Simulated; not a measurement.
# NiAs, PBE +U: a self-consistent calculation at fixed positions

Program: an electronic-structure code (development build), plane waves with its own PAW datasets. The cell is a known structure type with other elements put in, at an estimated volume. It was generated, and needn't be a real material.

## Input

Lengths are in Å, energies in eV and positions fractional. Keys for the starting density, mixing and convergence are left out.

```yaml
crystal:
  lattice:
    - [0.0, 2.49368286, 2.49368286]
    - [2.49368286, 0.0, 2.49368286]
    - [2.49368286, 2.49368286, 0.0]
  atoms:
    - { symbol: Ni, position: [0.0, 0.0, 0.0], spin: 3.0 }
    - { symbol: As, position: [0.5, 0.5, 0.5] }
kpoints:
  mp_grid: { grid: [6, 6, 6], shift: [0.0, 0.0, 0.0] }
magnetization:
  spin_polarized: true
scf:
  occupations: { method: fermi_dirac }
hamiltonian:
  pseudopotentials: { kind: paw }
  xc: pbe
  hubbard:
    projectors: all-electron-ortho-atomic
    sites: [{ species: Ni, l: d, u_eff: 2.44 }]
basis:
  ecutwfc: 420
```

## Result

- Free energy: -10694.7710 eV per cell, -5347.3855 eV per atom (its zero depends on the PAW datasets)
- Energy extrapolated to zero smearing: -10694.7452 eV per cell
- Valence electrons: 33
- k-points at the start of the run: 16
- Spin: collinear, with every site's spin moment under 0.01 μB

Electrons near each atom are the smooth valence density's integral over a sphere (radii in Å: Ni 1.38, As 1.40). The spheres may overlap, only waves up to 11 Å⁻¹ are summed, and the values aren't ionic charges.

| Atom | Electrons |
|---|---|
| Ni 1 | 17.78 |
| As 2 | 14.10 |

Eigenvalues of the Hubbard occupation matrices (spin up; spin down):

- Ni 1 3d: 0.78 0.78 0.96 0.96 0.96; 0.78 0.78 0.96 0.96 0.96

Long-wave Fourier components of the smooth valence density, as the integral over the cell of the density times exp(-iG·r), in electrons:

| h k l | d, Å | Re | Im |
|---|---|---|---|
| 0 0 1 | 2.880 | 3.63 | 0.00 |
| 0 1 0 | 2.880 | 3.63 | 0.00 |
| 1 0 0 | 2.880 | 3.63 | 0.00 |
| 1 1 1 | 2.880 | 3.63 | 0.00 |
| 0 1 1 | 2.494 | 21.0 | 0.00 |
| 1 0 1 | 2.494 | 21.0 | 0.00 |
| 1 1 0 | 2.494 | 21.0 | 0.00 |
| 0 1 -1 | 1.763 | 15.6 | 0.00 |
| 1 0 -1 | 1.763 | 15.6 | 0.00 |
| 1 1 2 | 1.763 | 15.6 | 0.00 |
| 1 2 1 | 1.763 | 15.6 | 0.00 |
| 1 -1 0 | 1.763 | 15.6 | 0.00 |
| 2 1 1 | 1.763 | 15.6 | 0.00 |
| 0 1 2 | 1.504 | 2.77 | 0.00 |

This state isn't known to be the ground state.
